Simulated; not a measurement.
# O6V2B2, r2SCAN: a self-consistent calculation at fixed positions

Program: an electronic-structure code (development build), plane waves with its own PAW datasets. The cell is strained, with displaced atoms. It was generated, and needn't be a real material.

## Input

Lengths are in Å, energies in eV and positions fractional. Keys for the starting density, mixing and convergence are left out.

```yaml
crystal:
  lattice:
    - [2.323881, 4.004321, 0.027278]
    - [-2.284979, 3.981861, 0.003112]
    - [-2.272651, 1.338162, 4.839149]
  atoms:
    - { symbol: O, position: [0.951189, 0.502058, 0.746975] }
    - { symbol: O, position: [0.54379, 0.201374, 0.744047] }
    - { symbol: O, position: [0.239685, 0.800326, 0.749566] }
    - { symbol: O, position: [0.054607, 0.492839, 0.254214] }
    - { symbol: O, position: [0.446981, 0.806059, 0.251084] }
    - { symbol: O, position: [0.753237, 0.197845, 0.246838] }
    - { symbol: V, position: [0.996506, 0.996984, 0.001507] }
    - { symbol: V, position: [0.500414, 0.995284, 0.504461] }
    - { symbol: B, position: [0.254485, 0.491147, 0.753467] }
    - { symbol: B, position: [0.756109, 0.507204, 0.24825] }
kpoints:
  mp_grid: { grid: [5, 5, 4], shift: [0.0, 0.5, 0.5] }
magnetization:
  spin_polarized: false
scf:
  occupations: { method: fermi_dirac, width: 0.0605 }
  lower_state_search: "off"
hamiltonian:
  pseudopotentials: { kind: paw }
  xc: r2scan
basis:
  ecutwfc: 500
```

## Result

- Free energy: -9566.6904 eV per cell, -956.6690 eV per atom (its zero depends on the PAW datasets)
- Energy extrapolated to zero smearing: -9566.6072 eV per cell
- Valence electrons: 68
- k-points at the start of the run: 50
- Spin: not polarised

Electrons near each atom are the smooth valence density's integral over a sphere (radii in Å: O 0.95, V 1.40, B 1.15). The spheres may overlap, only waves up to 11 Å⁻¹ are summed, and the values aren't ionic charges.

| Atom | Electrons |
|---|---|
| O 1 | 5.94 |
| O 2 | 5.97 |
| O 3 | 5.95 |
| O 4 | 5.97 |
| O 5 | 5.91 |
| O 6 | 5.90 |
| V 7 | 12.62 |
| V 8 | 12.67 |
| B 9 | 5.37 |
| B 10 | 5.07 |

Long-wave Fourier components of the smooth valence density, as the integral over the cell of the density times exp(-iG·r), in electrons:

| h k l | d, Å | Re | Im |
|---|---|---|---|
| 0 0 1 | 4.846 | -0.33 | 0.20 |
| 1 0 0 | 3.877 | 0.40 | -0.22 |
| 1 1 0 | 3.843 | -0.38 | 0.43 |
| 0 1 1 | 3.829 | -0.02 | -0.19 |
| 1 1 1 | 3.511 | 11.4 | 0.25 |
| 0 1 0 | 3.495 | 11.7 | 0.21 |
| 1 0 -1 | 3.491 | 11.5 | 0.48 |
| 1 0 1 | 2.710 | 20.4 | 0.02 |
| 1 1 -1 | 2.678 | 20.9 | 0.62 |
| 0 1 2 | 2.675 | 19.6 | -0.24 |
| 0 0 2 | 2.423 | -10.6 | -0.87 |
| 1 1 2 | 2.359 | 0.49 | -0.08 |
| 0 1 -1 | 2.353 | 0.29 | 0.04 |
| 1 0 -2 | 2.339 | -0.65 | 0.00 |

This state isn't known to be the ground state.
